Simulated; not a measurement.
# Mo6Cl18, PBE: a self-consistent calculation at fixed positions

Program: an electronic-structure code (development build), plane waves with its own PAW datasets. The cell is a slab in vacuum. It was generated, and needn't be a real material.

## Input

Lengths are in Å, energies in eV and positions fractional. Keys for the starting density, mixing and convergence are left out.

```yaml
crystal:
  lattice:
    - [5.838208, 0.0, 0.0]
    - [-0.913238, 6.305517, 0.0]
    - [0.0, 0.0, 31.54811685]
  atoms:
    - { symbol: Mo, position: [0.712624, 0.935477, 0.31502828], spin: 2.0 }
    - { symbol: Mo, position: [0.301618, 0.794551, 0.47695984], spin: -2.0 }
    - { symbol: Mo, position: [0.881228, 0.608809, 0.63642449], spin: 2.0 }
    - { symbol: Mo, position: [0.10973, 0.990518, 0.26942971], spin: -2.0 }
    - { symbol: Mo, position: [0.691876, 0.82119, 0.43007365], spin: 2.0 }
    - { symbol: Mo, position: [0.290227, 0.654271, 0.59228175], spin: -2.0 }
    - { symbol: Cl, position: [0.835641, 0.658645, 0.36779506] }
    - { symbol: Cl, position: [0.41491, 0.50761, 0.5254648] }
    - { symbol: Cl, position: [0.010461, 0.344445, 0.6870467] }
    - { symbol: Cl, position: [0.522158, 0.21725, 0.27668599] }
    - { symbol: Cl, position: [0.09482, 0.046992, 0.43728501] }
    - { symbol: Cl, position: [0.668704, 0.881977, 0.59706848] }
    - { symbol: Cl, position: [0.57833, 0.106206, 0.37944175] }
    - { symbol: Cl, position: [0.167715, 0.929731, 0.54278246] }
    - { symbol: Cl, position: [0.736608, 0.765356, 0.70204718] }
    - { symbol: Cl, position: [0.314754, 0.729789, 0.31148954] }
    - { symbol: Cl, position: [0.902259, 0.559806, 0.46946136] }
    - { symbol: Cl, position: [0.476543, 0.38982, 0.63005157] }
    - { symbol: Cl, position: [0.345002, 0.570943, 0.41163218] }
    - { symbol: Cl, position: [0.918311, 0.401882, 0.5701298] }
    - { symbol: Cl, position: [0.50581, 0.234702, 0.73057029] }
    - { symbol: Cl, position: [0.077912, 0.195441, 0.3367522] }
    - { symbol: Cl, position: [0.660181, 0.040055, 0.49514149] }
    - { symbol: Cl, position: [0.237496, 0.859348, 0.65498397] }
kpoints:
  mp_grid: { grid: [3, 3, 1], shift: [0.5, 0.5, 0.0] }
magnetization:
  spin_polarized: true
scf:
  occupations: { method: fermi_dirac }
hamiltonian:
  pseudopotentials: { kind: paw }
  xc: pbe
efield:
  axis: 3
  dipole_correction: true
  amplitude: -0.031
basis:
  ecutwfc: 420
```

## Result

- Free energy: -49179.0999 eV per cell, -2049.1292 eV per atom (its zero depends on the PAW datasets)
- Energy extrapolated to zero smearing: -49178.9256 eV per cell
- Valence electrons: 210
- k-points at the start of the run: 5
- Spin: collinear

Electrons near each atom are the smooth valence density's integral over a sphere (radii in Å: Mo 1.40, Cl 1.28). The spheres may overlap, only waves up to 11 Å⁻¹ are summed, and the values aren't ionic charges. The spin moments are the program's own, from other spheres that don't overlap.

| Atom | Electrons | Spin moment, μB |
|---|---|---|
| Mo 1 | 12.34 | 1.53 |
| Mo 2 | 12.45 | -1.26 |
| Mo 3 | 12.31 | 0.85 |
| Mo 4 | 12.31 | -2.28 |
| Mo 5 | 12.45 | 1.24 |
| Mo 6 | 12.49 | -1.17 |
| Cl 7 | 6.23 | 0.01 |
| Cl 8 | 6.24 | -0.02 |
| Cl 9 | 6.05 | -0.13 |
| Cl 10 | 6.20 | -0.02 |
| Cl 11 | 6.22 | -0.03 |
| Cl 12 | 6.22 | 0.00 |
| Cl 13 | 6.21 | 0.00 |
| Cl 14 | 6.25 | -0.02 |
| Cl 15 | 6.08 | -0.09 |
| Cl 16 | 6.21 | -0.01 |
| Cl 17 | 6.20 | 0.02 |
| Cl 18 | 6.20 | -0.04 |
| Cl 19 | 6.21 | 0.01 |
| Cl 20 | 6.18 | -0.01 |
| Cl 21 | 5.90 | -0.71 |
| Cl 22 | 6.18 | -0.02 |
| Cl 23 | 6.21 | 0.00 |
| Cl 24 | 6.19 | -0.02 |

Long-wave Fourier components of the smooth valence density, as the integral over the cell of the density times exp(-iG·r), in electrons:

| h k l | d, Å | Re | Im |
|---|---|---|---|
| 0 0 1 | 31.548 | -137 | -12.6 |
| 0 0 2 | 15.774 | 7.91 | 1.60 |
| 0 0 3 | 10.516 | 41.5 | 14.0 |
| 0 0 4 | 7.887 | -7.06 | -3.72 |
| 0 0 5 | 6.310 | -17.4 | -23.2 |
| 0 1 0 | 6.306 | 15.7 | 41.2 |
| 0 1 1 | 6.183 | -2.27 | -75.7 |
| 0 1 -1 | 6.183 | -1.17 | -0.49 |
| 0 1 2 | 5.855 | -12.4 | 57.0 |
| 0 1 -2 | 5.855 | -17.0 | -8.10 |
| 1 0 0 | 5.778 | -3.67 | 0.07 |
| 1 0 1 | 5.683 | 4.14 | 2.24 |
| 1 0 -1 | 5.683 | 3.92 | 1.48 |
| 1 0 2 | 5.425 | -15.9 | -15.0 |

This state isn't known to be the ground state.
